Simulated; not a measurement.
# Fe2Sb4, PBE: a self-consistent calculation at fixed positions

Program: an electronic-structure code (development build), plane waves with its own PAW datasets. The cell is strained, with displaced atoms. It was generated, and needn't be a real material.

## Input

Lengths are in Å, energies in eV and positions fractional. Keys for the starting density, mixing and convergence are left out.

```yaml
crystal:
  lattice:
    - [5.692411, -0.019074, 0.027876]
    - [-0.021379, 6.416799, -0.000534]
    - [0.01528, -0.000261, 3.138649]
  atoms:
    - { symbol: Fe, position: [0.978651, 0.999046, 0.016321] }
    - { symbol: Fe, position: [0.482833, 0.511454, 0.525762] }
    - { symbol: Sb, position: [0.207744, 0.355913, 0.952833] }
    - { symbol: Sb, position: [0.818603, 0.638233, 0.025426] }
    - { symbol: Sb, position: [0.32844, 0.855217, 0.52295] }
    - { symbol: Sb, position: [0.687774, 0.155056, 0.475757] }
kpoints:
  mp_grid: { grid: [3, 3, 6], shift: [0.5, 0.0, 0.0] }
magnetization:
  spin_polarized: false
scf:
  occupations: { method: cold, width: 0.0118 }
  lower_state_search: "off"
hamiltonian:
  pseudopotentials: { kind: paw }
  xc: pbe
basis:
  ecutwfc: 420
```

## Result

- Free energy: -34898.2145 eV per cell, -5816.3691 eV per atom (its zero depends on the PAW datasets)
- Energy extrapolated to zero smearing: -34898.2145 eV per cell
- Valence electrons: 92
- k-points at the start of the run: 28
- Spin: not polarised

Electrons near each atom are the smooth valence density's integral over a sphere (radii in Å: Fe 1.40, Sb 1.40). The spheres may overlap, only waves up to 11 Å⁻¹ are summed, and the values aren't ionic charges.

| Atom | Electrons |
|---|---|
| Fe 1 | 15.98 |
| Fe 2 | 16.31 |
| Sb 3 | 13.35 |
| Sb 4 | 13.25 |
| Sb 5 | 13.26 |
| Sb 6 | 13.31 |

Long-wave Fourier components of the smooth valence density, as its integral over the cell times exp(-iG·r), in electrons:

| h k l | d, Å | Re | Im |
|---|---|---|---|
| 0 1 0 | 6.417 | -1.10 | 0.37 |
| 1 0 0 | 5.692 | -2.23 | 0.22 |
| 1 -1 0 | 4.272 | 16.0 | 3.42 |
| 1 1 0 | 4.244 | 16.4 | 2.86 |
| 0 2 0 | 3.208 | 14.2 | -1.34 |
| 0 0 1 | 3.139 | -0.25 | 1.86 |
| 2 0 0 | 2.846 | -1.94 | 8.60 |
| 0 1 -1 | 2.820 | 1.01 | 3.18 |
| 0 1 1 | 2.819 | 2.64 | -3.98 |
| 1 -2 0 | 2.803 | -28.2 | 0.41 |
| 1 2 0 | 2.787 | 30.3 | -0.57 |
| 1 0 1 | 2.760 | 40.2 | -0.80 |
| 1 0 -1 | 2.737 | 27.9 | 4.98 |
| 2 -1 0 | 2.608 | 19.1 | -3.34 |

This state isn't known to be the ground state.
